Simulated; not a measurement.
# Zn2Br4, a composed functional: a self-consistent calculation at fixed positions

Program: an electronic-structure code (development build), plane waves with its own PAW datasets. The cell is strained, with displaced atoms. It was generated, and needn't be a real material.

## Input

Lengths are in Å, energies in eV and positions fractional. Keys for the starting density, mixing and convergence are left out.

```yaml
crystal:
  lattice:
    - [6.021105, 3.419002, -0.095205]
    - [-2.021616, 3.444257, 0.000566]
    - [1.930769, 1.096679, 6.239512]
  atoms:
    - { symbol: Zn, position: [0.995651, 0.024216, 0.000428] }
    - { symbol: Zn, position: [0.504559, 0.515279, 0.001056] }
    - { symbol: Br, position: [0.242131, 0.515851, 0.747806] }
    - { symbol: Br, position: [0.76152, 0.99714, 0.744471] }
    - { symbol: Br, position: [0.242807, 0.017643, 0.240233] }
    - { symbol: Br, position: [0.747023, 0.485057, 0.252247] }
kpoints:
  mp_grid: { grid: [3, 5, 3], shift: [0.0, 0.0, 0.5] }
magnetization:
  spin_polarized: false
scf:
  occupations: { method: fermi_dirac }
  lower_state_search: "off"
hamiltonian:
  pseudopotentials: { kind: paw }
  xc:
    exchange: { pbe: { weight: 1.0, kappa: 0.603, mu: 0.1973 } }
    correlation: pbe
basis:
  ecutwfc: 420
```

## Result

- Free energy: -17689.1973 eV per cell, -2948.1995 eV per atom (its zero depends on the PAW datasets)
- Energy extrapolated to zero smearing: -17689.1973 eV per cell
- Valence electrons: 52
- k-points at the start of the run: 23
- Spin: not polarised

Electrons near each atom are the smooth valence density's integral over a sphere (radii in Å: Zn 1.40, Br 1.40). The spheres may overlap, only waves up to 11 Å⁻¹ are summed, and the values aren't ionic charges.

| Atom | Electrons |
|---|---|
| Zn 1 | 10.81 |
| Zn 2 | 10.74 |
| Br 3 | 5.98 |
| Br 4 | 5.98 |
| Br 5 | 5.99 |
| Br 6 | 5.99 |

Long-wave Fourier components of the smooth valence density, as its integral over the cell times exp(-iG·r), in electrons:

| h k l | d, Å | Re | Im |
|---|---|---|---|
| 1 0 0 | 6.555 | 0.87 | 0.58 |
| 0 0 1 | 6.269 | 21.5 | -0.06 |
| 1 0 1 | 5.502 | 0.06 | 0.63 |
| 0 1 0 | 3.993 | -0.06 | -0.91 |
| 1 0 -1 | 3.941 | -0.02 | -0.31 |
| 1 -1 0 | 3.431 | 17.7 | 2.18 |
| 1 1 0 | 3.390 | 18.1 | -2.17 |
| 2 0 1 | 3.387 | 17.0 | -0.10 |
| 0 1 -1 | 3.368 | 1.25 | -0.59 |
| 0 1 1 | 3.368 | -0.98 | -0.46 |
| 2 0 0 | 3.277 | 4.24 | -0.30 |
| 1 0 2 | 3.267 | -0.83 | 0.49 |
| 1 -1 1 | 3.249 | 4.32 | 1.31 |
| 1 1 1 | 3.215 | 4.36 | -2.38 |

This state isn't known to be the ground state.
